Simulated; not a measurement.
# F6CdPd, PBE: a self-consistent calculation at fixed positions

Program: an electronic-structure code (development build), plane waves with its own PAW datasets. The cell is strained, with displaced atoms. It was generated, and needn't be a real material.

## Input

Lengths are in Å, energies in eV and positions fractional. Keys for the starting density, mixing and convergence are left out.

```yaml
crystal:
  lattice:
    - [5.006266, -0.001981, 0.002536]
    - [-2.504848, 4.342049, -0.001163]
    - [-2.50131, 1.448124, 4.721475]
  atoms:
    - { symbol: F, position: [0.237757, 0.075384, 0.726209] }
    - { symbol: F, position: [0.963503, 0.406635, 0.785721] }
    - { symbol: F, position: [0.609378, 0.750969, 0.739869] }
    - { symbol: F, position: [0.804833, 0.943133, 0.2857] }
    - { symbol: F, position: [0.075645, 0.584495, 0.245029] }
    - { symbol: F, position: [0.407703, 0.257827, 0.258878] }
    - { symbol: Cd, position: [0.495398, 0.534994, 0.4487] }
    - { symbol: Pd, position: [0.996515, 0.984031, 0.001546] }
kpoints:
  mp_grid: { grid: [4, 4, 4], shift: [0.0, 0.0, 0.0] }
magnetization:
  spin_polarized: false
scf:
  occupations: { method: fermi_dirac }
  lower_state_search: "off"
hamiltonian:
  pseudopotentials: { kind: paw }
  xc: pbe
basis:
  ecutwfc: 420
```

## Result

- Free energy: -20071.6197 eV per cell, -2508.9525 eV per atom (its zero depends on the PAW datasets)
- Energy extrapolated to zero smearing: -20071.6142 eV per cell
- Valence electrons: 80
- k-points at the start of the run: 36
- Spin: not polarised

Electrons near each atom are the smooth valence density's integral over a sphere (radii in Å: F 0.96, Cd 1.40, Pd 1.40). The spheres may overlap, only waves up to 11 Å⁻¹ are summed, and the values aren't ionic charges.

| Atom | Electrons |
|---|---|
| F 1 | 6.60 |
| F 2 | 6.64 |
| F 3 | 6.68 |
| F 4 | 6.68 |
| F 5 | 6.73 |
| F 6 | 6.73 |
| Cd 7 | 19.36 |
| Pd 8 | 17.33 |

Long-wave Fourier components of the smooth valence density, as its integral over the cell times exp(-iG·r), in electrons:

| h k l | d, Å | Re | Im |
|---|---|---|---|
| 0 0 1 | 4.723 | -2.68 | -5.41 |
| 0 1 0 | 4.151 | -1.23 | 3.83 |
| 1 -1 -1 | 4.147 | -2.93 | 0.31 |
| 1 0 0 | 4.147 | 2.07 | -1.39 |
| 0 1 1 | 3.701 | 23.6 | 2.38 |
| 1 -1 0 | 3.701 | 30.1 | 3.71 |
| 1 0 -1 | 3.696 | 28.5 | -3.37 |
| 0 1 -1 | 2.744 | 19.2 | -6.40 |
| 1 0 1 | 2.744 | 23.9 | 3.62 |
| 1 -1 -2 | 2.743 | 22.7 | -4.83 |
| 1 -2 -1 | 2.506 | 2.62 | 0.48 |
| 1 1 0 | 2.505 | 7.81 | 0.39 |
| 2 -1 -1 | 2.503 | 11.0 | 0.62 |
| 1 -1 1 | 2.373 | -4.66 | -6.67 |

This state isn't known to be the ground state.
